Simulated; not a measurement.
# Na2Be2Mo2, HSE06: a self-consistent calculation at fixed positions

Program: an electronic-structure code (development build), plane waves with its own PAW datasets. The cell is a known structure type with other elements put in, at an estimated volume. It was generated, and needn't be a real material.

## Input

Lengths are in Å, energies in eV and positions fractional. Keys for the starting density, mixing and convergence are left out.

```yaml
crystal:
  lattice:
    - [3.70447, 0.0, 0.0]
    - [-1.852235, 3.208168, 0.0]
    - [0.0, 0.0, 8.677381]
  atoms:
    - { symbol: Na, position: [0.0, 0.0, 0.0], spin: 0.0 }
    - { symbol: Na, position: [0.0, 0.0, 0.5], spin: 0.0 }
    - { symbol: Be, position: [0.3333, 0.6667, 0.75], spin: 0.0 }
    - { symbol: Be, position: [0.6666, 0.3333, 0.25], spin: 0.0 }
    - { symbol: Mo, position: [0.3333, 0.6667, 0.25], spin: 2.0 }
    - { symbol: Mo, position: [0.6666, 0.3333, 0.75], spin: 2.0 }
kpoints:
  mp_grid: { grid: [6, 6, 2], shift: [0, 0, 0] }
magnetization:
  spin_polarized: true
scf:
  occupations: { method: fermi_dirac }
hamiltonian:
  pseudopotentials: { kind: paw }
  xc: hse06
basis:
  ecutwfc: 420
```

## Result

- Free energy: -13065.7536 eV per cell, -2177.6256 eV per atom (its zero depends on the PAW datasets)
- Energy extrapolated to zero smearing: -13065.7233 eV per cell
- Valence electrons: 50
- k-points at the start of the run: 26
- Spin: collinear
- Total spin moment of the cell: about 5.5 μB

Electrons near each atom are the smooth valence density's integral over a sphere (radii in Å: Na 1.40, Be 1.31, Mo 1.40). The spheres may overlap, only waves up to 11 Å⁻¹ are summed, and the values aren't ionic charges. The spin moments are the program's own, from other spheres that don't overlap.

| Atom | Electrons | Spin moment, μB |
|---|---|---|
| Na 1 | 8.45 | 0.02 |
| Na 2 | 8.45 | 0.02 |
| Be 3 | 2.63 | 0.04 |
| Be 4 | 2.63 | 0.04 |
| Mo 5 | 12.71 | 1.60 |
| Mo 6 | 12.71 | 1.60 |

Long-wave Fourier components of the smooth valence density, as its integral over the cell times exp(-iG·r), in electrons:

| h k l | d, Å | Re | Im |
|---|---|---|---|
| 0 0 2 | 4.339 | -8.04 | 0.00 |
| 0 1 0 | 3.208 | 4.82 | 0.00 |
| 1 0 0 | 3.208 | 4.82 | 0.00 |
| 1 -1 0 | 3.208 | 4.82 | 0.00 |
| 0 1 1 | 3.009 | 12.2 | 0.00 |
| 0 1 -1 | 3.009 | -12.2 | 0.00 |
| 1 0 1 | 3.009 | -12.2 | 0.00 |
| 1 0 -1 | 3.009 | 12.2 | 0.00 |
| 1 -1 1 | 3.009 | 12.2 | 0.00 |
| 1 -1 -1 | 3.009 | -12.2 | 0.00 |
| 0 1 2 | 2.580 | 19.3 | 0.00 |
| 0 1 -2 | 2.580 | 19.3 | 0.00 |
| 1 0 2 | 2.580 | 19.3 | 0.00 |
| 1 0 -2 | 2.580 | 19.3 | 0.00 |

This state isn't known to be the ground state.
